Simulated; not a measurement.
# TbSi2Pd2, PBE +U: a self-consistent calculation at fixed positions

Program: an electronic-structure code (development build), plane waves with its own PAW datasets. The cell matches entry 1538945 of the Crystallography Open Database, at 1.001 times its volume per atom.

## Input

Lengths are in Å, energies in eV and positions fractional. Keys for the starting density, mixing and convergence are left out.

```yaml
crystal:
  lattice:
    - [-2.06750254, 2.06750254, 4.9382003]
    - [2.06750254, -2.06750254, 4.9382003]
    - [2.06750254, 2.06750254, -4.9382003]
  atoms:
    - { symbol: Tb, position: [0.0, 0.0, 0.0] }
    - { symbol: Si, position: [0.385, 0.385, 0.0] }
    - { symbol: Si, position: [0.615, 0.615, 0.0] }
    - { symbol: Pd, position: [0.75, 0.25, 0.5] }
    - { symbol: Pd, position: [0.25, 0.75, 0.5] }
kpoints:
  mp_grid: { grid: [5, 5, 6], shift: [0.5, 0.5, 0.5] }
magnetization:
  spin_polarized: true
scf:
  occupations: { method: cold, width: 0.0158 }
hamiltonian:
  pseudopotentials: { kind: paw }
  xc: pbe
  hubbard:
    projectors: all-electron-ortho-atomic
    sites:
      - { species: Pd, l: d, u_eff: 2.54 }
      - { species: Tb, l: f, u_eff: 3.97 }
basis:
  ecutwfc: 420
```

## Result

- Free energy: -25163.7136 eV per cell, -5032.7427 eV per atom (its zero depends on the PAW datasets)
- Energy extrapolated to zero smearing: -25163.7136 eV per cell
- Valence electrons: 63
- k-points at the start of the run: 75 (the crystal's symmetry wasn't imposed)
- Spin: collinear
- Total spin moment of the cell: about 6.2 μB

Electrons near each atom are the smooth valence density's integral over a sphere (radii in Å: Tb 1.40, Si 1.40, Pd 1.40). The spheres may overlap, only waves up to 11 Å⁻¹ are summed, and the values aren't ionic charges. The spin moments are the program's own, from other spheres that don't overlap.

| Atom | Electrons | Spin moment, μB |
|---|---|---|
| Tb 1 | 16.65 | 6.07 |
| Si 2 | 3.74 | -0.01 |
| Si 3 | 3.74 | -0.01 |
| Pd 4 | 17.62 | 0.01 |
| Pd 5 | 17.62 | 0.01 |

Long-wave Fourier components of the smooth valence density, as its integral over the cell times exp(-iG·r), in electrons:

| h k l | d, Å | Re | Im |
|---|---|---|---|
| 1 1 -1 | 4.938 | -14.5 | 0.00 |
| 0 1 0 | 3.814 | 10.7 | 0.00 |
| 0 1 -1 | 3.814 | 10.7 | 0.00 |
| 1 0 0 | 3.814 | 10.7 | 0.00 |
| 1 0 -1 | 3.814 | 10.7 | 0.00 |
| 0 0 1 | 2.924 | -9.73 | 0.00 |
| 1 -1 0 | 2.924 | -9.72 | 0.00 |
| 1 2 -2 | 2.575 | 10.7 | 0.00 |
| 1 2 -1 | 2.575 | 10.6 | 0.00 |
| 2 1 -2 | 2.575 | 10.7 | 0.00 |
| 2 1 -1 | 2.575 | 10.7 | 0.00 |
| 0 2 -1 | 2.516 | 29.8 | 0.00 |
| 1 1 0 | 2.516 | 29.8 | 0.00 |
| 1 1 -2 | 2.516 | 29.8 | 0.00 |

This state isn't known to be the ground state. An open f shell has many self-consistent states, and a run often ends in a higher one.
